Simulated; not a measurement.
# Li2Co2F8, r2SCAN: a self-consistent calculation at fixed positions

Program: an electronic-structure code (development build), plane waves with its own PAW datasets. The cell is strained, with displaced atoms. It was generated, and needn't be a real material.

## Input

Lengths are in Å, energies in eV and positions fractional. Keys for the starting density, mixing and convergence are left out.

```yaml
crystal:
  lattice:
    - [5.161423, 0.269047, 0.019438]
    - [0.230304, 4.489723, -0.127947]
    - [-2.131155, -0.251062, 5.346986]
  atoms:
    - { symbol: Li, position: [0.500118, 0.512234, 0.998245] }
    - { symbol: Li, position: [0.497823, 0.990348, 0.492132] }
    - { symbol: Co, position: [0.000932, 0.994273, 0.99759] }
    - { symbol: Co, position: [0.013622, 0.507432, 0.508227] }
    - { symbol: F, position: [0.860945, 0.792186, 0.668595] }
    - { symbol: F, position: [0.145009, 0.304785, 0.824177] }
    - { symbol: F, position: [0.146559, 0.195292, 0.337097] }
    - { symbol: F, position: [0.836978, 0.707249, 0.165649] }
    - { symbol: F, position: [0.316446, 0.691331, 0.604067] }
    - { symbol: F, position: [0.678966, 0.201385, 0.878015] }
    - { symbol: F, position: [0.678577, 0.317016, 0.391854] }
    - { symbol: F, position: [0.334052, 0.831734, 0.122638] }
kpoints:
  mp_grid: { grid: [4, 4, 4], shift: [0.0, 0.0, 0.0] }
magnetization:
  spin_polarized: false
scf:
  occupations: { method: tetrahedron }
  lower_state_search: "off"
hamiltonian:
  pseudopotentials: { kind: paw }
  xc: r2scan
basis:
  ecutwfc: 500
```

## Result

- Free energy: -17156.1471 eV per cell, -1429.6789 eV per atom (its zero depends on the PAW datasets)
- Valence electrons: 96
- k-points at the start of the run: 36
- Spin: not polarised

Electrons near each atom are the smooth valence density's integral over a sphere (radii in Å: Li 1.40, Co 1.39, F 0.96). The spheres may overlap, only waves up to 11 Å⁻¹ are summed, and the values aren't ionic charges.

| Atom | Electrons |
|---|---|
| Li 1 | 3.94 |
| Li 2 | 3.54 |
| Co 3 | 17.57 |
| Co 4 | 17.84 |
| F 5 | 6.77 |
| F 6 | 6.69 |
| F 7 | 6.75 |
| F 8 | 6.68 |
| F 9 | 6.79 |
| F 10 | 6.80 |
| F 11 | 6.73 |
| F 12 | 6.83 |

Long-wave Fourier components of the smooth valence density, as the integral over the cell of the density times exp(-iG·r), in electrons:

| h k l | d, Å | Re | Im |
|---|---|---|---|
| 0 0 1 | 5.349 | -1.23 | 1.04 |
| 1 0 0 | 4.792 | 28.2 | -0.93 |
| 0 1 0 | 4.467 | 0.08 | 1.31 |
| 1 0 -1 | 4.462 | -0.63 | -0.18 |
| 0 1 -1 | 3.525 | 24.9 | 1.80 |
| 1 1 0 | 3.398 | 1.58 | 0.32 |
| 1 1 -1 | 3.359 | 34.8 | -1.87 |
| 0 1 1 | 3.339 | 26.1 | -2.05 |
| 1 -1 0 | 3.150 | -1.73 | -0.87 |
| 1 0 1 | 3.060 | -0.56 | 4.10 |
| 1 -1 -1 | 2.987 | 32.7 | 0.23 |
| 1 0 -2 | 2.808 | 16.8 | -0.47 |
| 0 0 2 | 2.674 | 18.9 | -0.75 |
| 2 0 -1 | 2.560 | -0.22 | 0.96 |

This state isn't known to be the ground state. Spin polarisation was switched off, and a magnetic state may lie much lower.
